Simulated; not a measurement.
# Cs2Y2Cd2Se6, PBE: a self-consistent calculation at fixed positions

Program: an electronic-structure code (development build), plane waves with its own PAW datasets. The cell matches entry 4313788 of the Crystallography Open Database, at 1.046 times its volume per atom.

## Input

Lengths are in Å, energies in eV and positions fractional. Keys for the starting density, mixing and convergence are left out.

```yaml
crystal:
  lattice:
    - [4.302282, 0.0, 0.0]
    - [2.151141, -8.028334, 0.0]
    - [0.0, 0.0, -11.230127]
  atoms:
    - { symbol: Cs, position: [0.74239, 0.51522, 0.75] }
    - { symbol: Cs, position: [0.25761, 0.48478, 0.25] }
    - { symbol: "Y", position: [0.0, 0.0, 0.0] }
    - { symbol: "Y", position: [0.0, 0.0, 0.5] }
    - { symbol: Cd, position: [0.45766, 0.08468, 0.75] }
    - { symbol: Cd, position: [0.54234, 0.91532, 0.25] }
    - { symbol: Se, position: [0.37962, 0.24076, 0.95493] }
    - { symbol: Se, position: [0.62038, 0.75924, 0.45493] }
    - { symbol: Se, position: [0.62038, 0.75924, 0.04507] }
    - { symbol: Se, position: [0.37962, 0.24076, 0.54507] }
    - { symbol: Se, position: [0.05921, 0.88158, 0.75] }
    - { symbol: Se, position: [0.94079, 0.11842, 0.25] }
kpoints:
  mp_grid: { grid: [4, 3, 2], shift: [0.0, 0.5, 0.5] }
magnetization:
  spin_polarized: false
scf:
  occupations: { method: fermi_dirac, width: 0.0346 }
  lower_state_search: "off"
hamiltonian:
  pseudopotentials: { kind: paw }
  xc: pbe
basis:
  ecutwfc: 420
```

## Result

- Free energy: -68378.8253 eV per cell, -5698.2354 eV per atom (its zero depends on the PAW datasets)
- Energy extrapolated to zero smearing: -68378.8253 eV per cell
- Valence electrons: 176
- k-points at the start of the run: 7
- Spin: not polarised

Electrons near each atom are the smooth valence density's integral over a sphere (radii in Å: Cs 1.40, Y 1.40, Cd 1.40, Se 1.40). The spheres may overlap, only waves up to 11 Å⁻¹ are summed, and the values aren't ionic charges.

| Atom | Electrons |
|---|---|
| Cs 1 | 6.70 |
| Cs 2 | 6.70 |
| Y 3 | 8.70 |
| Y 4 | 8.70 |
| Cd 5 | 18.81 |
| Cd 6 | 18.81 |
| Se 7 | 15.05 |
| Se 8 | 15.05 |
| Se 9 | 15.05 |
| Se 10 | 15.05 |
| Se 11 | 15.08 |
| Se 12 | 15.08 |

Long-wave Fourier components of the smooth valence density, as its integral over the cell times exp(-iG·r), in electrons:

| h k l | d, Å | Re | Im |
|---|---|---|---|
| 0 1 0 | 8.028 | 62.2 | 0.00 |
| 0 1 1 | 6.531 | 13.6 | 0.00 |
| 0 1 -1 | 6.531 | -13.6 | 0.00 |
| 0 0 2 | 5.615 | -11.0 | 0.00 |
| 0 1 2 | 4.601 | -19.9 | 0.00 |
| 0 1 -2 | 4.601 | -19.9 | 0.00 |
| 1 0 0 | 4.156 | -30.9 | 0.00 |
| 1 1 0 | 4.156 | -30.9 | 0.00 |
| 0 2 0 | 4.014 | -10.7 | 0.00 |
| 1 0 1 | 3.897 | 18.0 | 0.00 |
| 1 0 -1 | 3.897 | -18.0 | 0.00 |
| 1 1 1 | 3.897 | -18.0 | 0.00 |
| 1 1 -1 | 3.897 | 18.0 | 0.00 |
| 0 2 1 | 3.780 | 5.16 | 0.00 |

This state isn't known to be the ground state.
